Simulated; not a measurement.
# Al4Ho2, PBEsol: a self-consistent calculation at fixed positions

Program: an electronic-structure code (development build), plane waves with its own PAW datasets. The cell is a known structure type with other elements put in, then strained and with its atoms displaced. It was generated, and needn't be a real material.

## Input

Lengths are in Å, energies in eV and positions fractional. Keys for the starting density, mixing and convergence are left out.

```yaml
crystal:
  lattice:
    - [-0.019198, 3.866218, 3.808875]
    - [3.839324, -0.011533, 3.80121]
    - [3.825594, 3.844824, 0.002196]
  atoms:
    - { symbol: Al, position: [0.645104, 0.626254, 0.58707] }
    - { symbol: Al, position: [0.079101, 0.715101, 0.674021] }
    - { symbol: Al, position: [0.686291, 0.636324, 0.145676] }
    - { symbol: Al, position: [0.601405, 0.042489, 0.667825] }
    - { symbol: Ho, position: [0.998927, 0.953173, 0.028201], spin: 4, spin_axis: [0.70533, 0.70888, 0.0004] }
    - { symbol: Ho, position: [0.278684, 0.172839, 0.273388], spin: -4, spin_axis: [0.70533, 0.70888, 0.0004] }
kpoints:
  mp_grid: { grid: [4, 4, 4], shift: [0.5, 0.5, 0.5] }
magnetization:
  noncollinear: true
  spin_orbit: false
scf:
  occupations: { method: fermi_dirac, width: 0.0481 }
hamiltonian:
  pseudopotentials: { kind: paw }
  xc: pbesol
basis:
  ecutwfc: 420
```

## Result

- Free energy: -24512.9688 eV per cell, -4085.4948 eV per atom (its zero depends on the PAW datasets)
- Energy extrapolated to zero smearing: -24512.9335 eV per cell
- Valence electrons: 54
- k-points at the start of the run: 32
- Spin: spinor wavefunctions
- Total spin moment of the cell: about (0.0, 0.0, 0.0) μB

Electrons near each atom are the smooth valence density's integral over a sphere (radii in Å: Al 1.40, Ho 1.40). The spheres may overlap, only waves up to 11 Å⁻¹ are summed, and the values aren't ionic charges. The spin moments are the program's own, under a smooth weight round each atom that overlaps its neighbours', so an atom can show some of a neighbour's spin and they needn't add up to the total.

| Atom | Electrons | Spin moment (x, y, z), μB |
|---|---|---|
| Al 1 | 2.44 | 0.00, 0.00, 0.00 |
| Al 2 | 2.56 | 0.00, 0.00, 0.00 |
| Al 3 | 2.57 | 0.00, 0.00, 0.00 |
| Al 4 | 2.43 | 0.00, 0.00, 0.00 |
| Ho 5 | 19.17 | 2.48, 2.49, 0.00 |
| Ho 6 | 19.11 | -2.48, -2.50, 0.00 |

Long-wave Fourier components of the smooth valence density, as the integral over the cell of the density times exp(-iG·r), in electrons:

| h k l | d, Å | Re | Im |
|---|---|---|---|
| 1 0 0 | 4.447 | 12.4 | -13.6 |
| 0 1 0 | 4.435 | 23.0 | -6.55 |
| 1 1 1 | 4.418 | 11.3 | 17.8 |
| 0 0 1 | 4.415 | 12.2 | -17.3 |
| 1 0 1 | 3.861 | 1.29 | 2.30 |
| 0 1 1 | 3.842 | 0.07 | -2.94 |
| 1 1 0 | 3.804 | -1.11 | -0.21 |
| 1 -1 0 | 2.735 | 22.1 | -11.6 |
| 2 1 1 | 2.713 | 24.7 | 1.36 |
| 1 1 2 | 2.712 | 25.0 | -0.63 |
| 0 1 -1 | 2.706 | 21.2 | 12.6 |
| 1 0 -1 | 2.705 | 24.8 | 1.76 |
| 1 2 1 | 2.701 | 21.1 | 11.8 |
| 2 0 1 | 2.332 | 16.2 | 7.90 |

A later search on this cell and these settings reached a state 4.3 meV per atom lower, so the state above isn't the ground state. An open f shell has many self-consistent states, and a run often ends in a higher one.
